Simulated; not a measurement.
# Co3Rh3As3, r2SCAN with spin-orbit coupling: a self-consistent calculation at fixed positions

Program: an electronic-structure code (development build), plane waves with its own PAW datasets. The cell is a known structure type with other elements put in, at an estimated volume. It was generated, and needn't be a real material.

## Input

Lengths are in Å, energies in eV and positions fractional. Keys for the starting density, mixing and convergence are left out.

```yaml
crystal:
  lattice:
    - [6.355535, 0.0, 0.0]
    - [-3.177767, 5.504058, 0.0]
    - [0.0, 0.0, 3.641539]
  atoms:
    - { symbol: Co, position: [0.58, 0.0, 0.5] }
    - { symbol: Co, position: [0.42, 0.42, 0.5] }
    - { symbol: Co, position: [0.0, 0.58, 0.5] }
    - { symbol: Rh, position: [0.255, 0.0, 0.0] }
    - { symbol: Rh, position: [0.745, 0.745, 0.0] }
    - { symbol: Rh, position: [0.0, 0.255, 0.0] }
    - { symbol: As, position: [0.0, 0.0, 0.5] }
    - { symbol: As, position: [0.3333, 0.6667, 0.0] }
    - { symbol: As, position: [0.6667, 0.3333, 0.0] }
kpoints:
  mp_grid: { grid: [3, 3, 5], shift: [0.0, 0.0, 0.5] }
magnetization:
  noncollinear: true
  spin_orbit: true
scf:
  occupations: { method: gaussian, width: 0.1193 }
hamiltonian:
  pseudopotentials: { kind: paw_fr }
  xc: r2scan
basis:
  ecutwfc: 500
```

## Result

- Free energy: -49200.1814 eV per cell, -5466.6868 eV per atom (its zero depends on the PAW datasets)
- Energy extrapolated to zero smearing: -49200.1313 eV per cell
- Valence electrons: 147
- k-points at the start of the run: 12
- Spin: spinor wavefunctions, with every site's spin moment under 0.01 μB

Electrons near each atom are the smooth valence density's integral over a sphere (radii in Å: Co 1.39, Rh 1.40, As 1.40). The spheres may overlap, only waves up to 11 Å⁻¹ are summed, and the values aren't ionic charges.

| Atom | Electrons |
|---|---|
| Co 1 | 16.44 |
| Co 2 | 16.44 |
| Co 3 | 16.44 |
| Rh 4 | 16.59 |
| Rh 5 | 16.59 |
| Rh 6 | 16.59 |
| As 7 | 14.71 |
| As 8 | 14.51 |
| As 9 | 14.51 |

Long-wave Fourier components of the smooth valence density, as its integral over the cell times exp(-iG·r), in electrons:

| h k l | d, Å | Re | Im |
|---|---|---|---|
| 0 1 0 | 5.504 | 2.15 | 0.00 |
| 1 0 0 | 5.504 | 2.15 | 0.00 |
| 1 -1 0 | 5.504 | 2.13 | 0.00 |
| 0 0 1 | 3.642 | 6.89 | 0.00 |
| 1 1 0 | 3.178 | 3.42 | 0.23 |
| 1 -2 0 | 3.178 | 3.42 | 0.23 |
| 2 -1 0 | 3.178 | 3.42 | -0.23 |
| 0 1 1 | 3.037 | -0.49 | 0.00 |
| 0 1 -1 | 3.037 | -0.49 | 0.00 |
| 1 0 1 | 3.037 | -0.49 | 0.00 |
| 1 0 -1 | 3.037 | -0.49 | 0.00 |
| 1 -1 1 | 3.037 | -0.51 | 0.00 |
| 1 -1 -1 | 3.037 | -0.51 | 0.00 |
| 0 2 0 | 2.752 | 15.0 | 0.00 |

This state isn't known to be the ground state.
